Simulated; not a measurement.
# YPd2Sn, a composed functional: a self-consistent calculation at fixed positions

Program: an electronic-structure code (development build), plane waves with its own PAW datasets. The cell is strained, with displaced atoms. It was generated, and needn't be a real material.

## Input

Lengths are in Å, energies in eV and positions fractional. Keys for the starting density, mixing and convergence are left out.

```yaml
crystal:
  lattice:
    - [-0.050981, 3.30683, 3.290014]
    - [3.287324, -0.112485, 3.351517]
    - [3.284, 3.36501, -0.109161]
  atoms:
    - { symbol: "Y", position: [0.499587, 0.494811, 0.526477] }
    - { symbol: Pd, position: [0.271165, 0.24411, 0.234764], spin: 1.0 }
    - { symbol: Pd, position: [0.77992, 0.733903, 0.734042], spin: 1.0 }
    - { symbol: Sn, position: [0.999885, 0.028392, 0.987291] }
kpoints:
  mp_grid: { grid: [3, 3, 3], shift: [0, 0, 0] }
magnetization:
  spin_polarized: true
scf:
  occupations: { method: fermi_dirac }
hamiltonian:
  pseudopotentials: { kind: paw }
  xc:
    exchange: hjs_pbesol
    correlation: pbesol
    exx: { coeff: 0.163, omega: 0.269 }
basis:
  ecutwfc: 420
```

## Result

The hybrid ran on the mesh above. Its free energy and density were then corrected to a 5×5×5 mesh, by adding the change that a PBEsol run showed between the two meshes.

- Free energy: -23615.6555 eV per cell, -5903.9139 eV per atom (its zero depends on the PAW datasets)
- Valence electrons: 61
- k-points at the start of the run: 14
- Spin: collinear, with every site's spin moment under 0.01 μB

Electrons near each atom are the smooth valence density's integral over a sphere (radii in Å: Y 1.40, Pd 1.40, Sn 1.40). The spheres may overlap, only waves up to 11 Å⁻¹ are summed, and the values aren't ionic charges.

| Atom | Electrons |
|---|---|
| Y 1 | 8.98 |
| Pd 2 | 17.39 |
| Pd 3 | 17.39 |
| Sn 4 | 12.34 |

Long-wave Fourier components of the smooth valence density, as the integral over the cell of the density times exp(-iG·r), in electrons:

| h k l | d, Å | Re | Im |
|---|---|---|---|
| 0 1 0 | 3.944 | 2.07 | -2.05 |
| 0 0 1 | 3.939 | 3.12 | 1.93 |
| 1 0 0 | 3.853 | 3.86 | -0.14 |
| 1 1 1 | 3.774 | 3.30 | -0.07 |
| 1 0 1 | 3.389 | -10.6 | 1.35 |
| 1 1 0 | 3.372 | -10.6 | 0.95 |
| 0 1 1 | 3.311 | -10.2 | -5.87 |
| 0 1 -1 | 2.453 | 29.6 | -1.47 |
| 1 -1 0 | 2.388 | 28.4 | -3.24 |
| 1 0 -1 | 2.380 | 28.2 | -4.66 |
| 1 1 2 | 2.348 | 28.2 | 0.73 |
| 1 2 1 | 2.345 | 28.1 | -0.69 |
| 2 1 1 | 2.332 | 27.9 | -3.87 |
| 1 -1 1 | 2.074 | 3.19 | 1.89 |

This state isn't known to be the ground state.
